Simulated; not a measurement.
# Sr2SbMnO6, a composed functional: a self-consistent calculation at fixed positions

Program: an electronic-structure code (development build), plane waves with its own PAW datasets. The cell is strained, with displaced atoms. It was generated, and needn't be a real material.

## Input

Lengths are in Å, energies in eV and positions fractional. Keys for the starting density, mixing and convergence are left out.

```yaml
crystal:
  lattice:
    - [0.009858, 5.421299, 0.022616]
    - [5.462893, 0.009858, -0.046061]
    - [2.769879, 2.699128, -4.107906]
  atoms:
    - { symbol: Sr, position: [0.276233, 0.756205, 0.509868] }
    - { symbol: Sr, position: [0.734138, 0.285582, 0.517387] }
    - { symbol: Sb, position: [0.026313, 0.978417, 0.025701] }
    - { symbol: Mn, position: [0.468782, 0.498416, 0.035557] }
    - { symbol: O, position: [0.760094, 0.790408, 0.496289] }
    - { symbol: O, position: [0.257359, 0.233452, 0.493629] }
    - { symbol: O, position: [0.252872, 0.262476, 0.975529] }
    - { symbol: O, position: [0.275628, 0.816858, 0.929537] }
    - { symbol: O, position: [0.746065, 0.816911, 0.956115] }
    - { symbol: O, position: [0.739397, 0.253917, 0.979582] }
kpoints:
  mp_grid: { grid: [2, 2, 3], shift: [0, 0, 0] }
magnetization:
  spin_polarized: false
scf:
  occupations: { method: fermi_dirac }
hamiltonian:
  pseudopotentials: { kind: paw }
  xc:
    exchange: pbe
    correlation: pbe
    exx: [{ coeff: 0.218, omega: 0.981 }, { coeff: 0.049 }]
basis:
  ecutwfc: 420
```

## Result

The hybrid ran on the mesh above. Its free energy and density were then corrected to a 4×4×5 mesh, by adding the change that a PBE run showed between the two meshes.

- Free energy: -20881.2919 eV per cell, -2088.1292 eV per atom (its zero depends on the PAW datasets)
- Valence electrons: 86
- k-points at the start of the run: 8
- Spin: not polarised

Electrons near each atom are the smooth valence density's integral over a sphere (radii in Å: Sr 1.40, Sb 1.40, Mn 1.40, O 0.95). The spheres may overlap, only waves up to 11 Å⁻¹ are summed, and the values aren't ionic charges.

| Atom | Electrons |
|---|---|
| Sr 1 | 8.07 |
| Sr 2 | 8.09 |
| Sb 3 | 14.93 |
| Mn 4 | 15.03 |
| O 5 | 5.74 |
| O 6 | 5.73 |
| O 7 | 5.89 |
| O 8 | 6.06 |
| O 9 | 5.71 |
| O 10 | 5.68 |

Long-wave Fourier components of the smooth valence density, as the integral over the cell of the density times exp(-iG·r), in electrons:

| h k l | d, Å | Re | Im |
|---|---|---|---|
| 0 1 1 | 4.580 | 0.32 | 1.98 |
| 1 0 0 | 4.538 | -4.22 | -4.01 |
| 0 1 0 | 4.510 | 3.35 | 0.40 |
| 1 0 1 | 4.504 | -0.87 | -3.36 |
| 0 0 1 | 4.096 | 19.4 | 1.55 |
| 1 1 1 | 3.855 | 20.1 | 0.29 |
| 1 -1 0 | 3.841 | 19.5 | -1.12 |
| 1 -1 -1 | 2.826 | 16.8 | 5.80 |
| 1 1 2 | 2.815 | 16.6 | -6.58 |
| 1 1 0 | 2.799 | 17.5 | 1.42 |
| 1 -1 1 | 2.777 | 16.8 | -4.46 |
| 0 2 1 | 2.731 | 16.8 | -1.12 |
| 2 0 1 | 2.711 | 16.3 | -7.53 |
| 0 1 2 | 2.459 | -0.74 | 2.57 |

This state isn't known to be the ground state. Spin polarisation was switched off, and a magnetic state may lie much lower.
